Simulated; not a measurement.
# CrSe2Li, r2SCAN: a self-consistent calculation at fixed positions

Program: an electronic-structure code (development build), plane waves with its own PAW datasets. The cell is a known structure type with other elements put in, then strained and with its atoms displaced. It was generated, and needn't be a real material.

## Input

Lengths are in Å, energies in eV and positions fractional. Keys for the starting density, mixing and convergence are left out.

```yaml
crystal:
  lattice:
    - [1.778, 3.130811, 0.045405]
    - [-1.813436, 3.15127, 0.020576]
    - [0.043249, 0.066357, 6.291044]
  atoms:
    - { symbol: Cr, position: [0.991827, 0.965824, 0.018917] }
    - { symbol: Se, position: [0.325194, 0.323842, 0.212656] }
    - { symbol: Se, position: [0.697557, 0.663547, 0.78502] }
    - { symbol: Li, position: [0.008528, 0.013018, 0.486268] }
kpoints:
  mp_grid: { grid: [6, 6, 3], shift: [0.5, 0.0, 0.0] }
magnetization:
  spin_polarized: false
scf:
  occupations: { method: fermi_dirac }
  lower_state_search: "off"
hamiltonian:
  pseudopotentials: { kind: paw }
  xc: r2scan
basis:
  ecutwfc: 500
```

## Result

- Free energy: -14546.2871 eV per cell, -3636.5718 eV per atom (its zero depends on the PAW datasets)
- Energy extrapolated to zero smearing: -14546.1901 eV per cell
- Valence electrons: 49
- k-points at the start of the run: 54
- Spin: not polarised

Electrons near each atom are the smooth valence density's integral over a sphere (radii in Å: Cr 1.40, Se 1.40, Li 1.40). The spheres may overlap, only waves up to 11 Å⁻¹ are summed, and the values aren't ionic charges.

| Atom | Electrons |
|---|---|
| Cr 1 | 13.53 |
| Se 2 | 15.32 |
| Se 3 | 15.15 |
| Li 4 | 2.63 |

Long-wave Fourier components of the smooth valence density, as its integral over the cell times exp(-iG·r), in electrons:

| h k l | d, Å | Re | Im |
|---|---|---|---|
| 0 0 1 | 6.290 | 16.5 | -1.64 |
| 0 0 2 | 3.145 | -9.05 | -2.24 |
| 1 1 0 | 3.140 | -2.74 | 2.77 |
| 0 1 0 | 3.133 | 0.46 | 1.47 |
| 1 0 0 | 3.102 | 2.76 | 1.01 |
| 1 1 1 | 2.834 | 20.3 | 1.11 |
| 1 0 1 | 2.807 | -13.3 | 0.65 |
| 0 1 -1 | 2.806 | 22.2 | 3.76 |
| 0 1 1 | 2.803 | -12.9 | -0.08 |
| 1 1 -1 | 2.786 | -12.2 | 4.53 |
| 1 0 -1 | 2.757 | 23.6 | 0.46 |
| 1 1 2 | 2.246 | 24.5 | -0.01 |
| 1 0 2 | 2.234 | 7.88 | -1.10 |
| 0 1 -2 | 2.221 | 22.1 | 3.17 |

This state isn't known to be the ground state.
